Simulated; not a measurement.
# C2H2, CAM-B3LYP: a self-consistent calculation at fixed positions

Program: an electronic-structure code (development build), plane waves with its own PAW datasets. The system is an isolated atom, molecule or cluster in a periodic box.

## Input

Lengths are in Å, energies in eV and positions fractional. Keys for the starting density, mixing and convergence are left out.

```yaml
crystal:
  lattice:
    - [12.839724, 0.0, 0.0]
    - [0.0, 13.054515, 0.0]
    - [0.0, 0.0, 14.793828]
  atoms:
    - { symbol: C, position: [0.521349699, 0.486446984, 0.534772643] }
    - { symbol: C, position: [0.492409819, 0.511964062, 0.457959975] }
    - { symbol: H, position: [0.5383802, 0.454024587, 0.599355174] }
    - { symbol: H, position: [0.4616198, 0.545975413, 0.400644826] }
kpoints:
  mp_grid: { grid: [1, 1, 1], shift: [0, 0, 0] }
magnetization:
  spin_polarized: false
scf:
  occupations: { method: fermi_dirac }
hamiltonian:
  pseudopotentials: { kind: paw }
  xc: cam_b3lyp
basis:
  ecutwfc: 420
```

## Result

- Free energy: -532.8669 eV per cell, -133.2167 eV per atom (its zero depends on the PAW datasets)
- Valence electrons: 10
- k-points at the start of the run: 1
- Spin: not polarised

Electrons near each atom are the smooth valence density's integral over a sphere (radii in Å: C 1.06, H 0.66). The spheres may overlap, only waves up to 11 Å⁻¹ are summed, and the values aren't ionic charges.

| Atom | Electrons |
|---|---|
| C 1 | 4.39 |
| C 2 | 4.42 |
| H 3 | 0.85 |
| H 4 | 0.90 |

Long-wave Fourier components of the smooth valence density, as its integral over the cell times exp(-iG·r), in electrons:

| h k l | d, Å | Re | Im |
|---|---|---|---|
| 0 0 1 | 14.794 | -9.24 | -0.18 |
| 0 1 0 | 13.055 | -9.59 | -0.04 |
| 1 0 0 | 12.840 | -9.58 | 0.35 |
| 0 1 1 | 9.788 | 9.25 | 0.22 |
| 0 1 -1 | 9.788 | 8.49 | -0.14 |
| 1 0 1 | 9.697 | 8.50 | -0.15 |
| 1 0 -1 | 9.697 | 9.22 | -0.52 |
| 1 1 0 | 9.154 | 9.35 | -0.30 |
| 1 -1 0 | 9.154 | 9.04 | -0.37 |
| 1 1 1 | 7.784 | -8.67 | 0.11 |
| 1 1 -1 | 7.784 | -8.61 | 0.46 |
| 1 -1 1 | 7.784 | -7.66 | 0.17 |
| 1 -1 -1 | 7.784 | -9.09 | 0.54 |
| 0 0 2 | 7.397 | 7.24 | 0.31 |

This state isn't known to be the ground state.
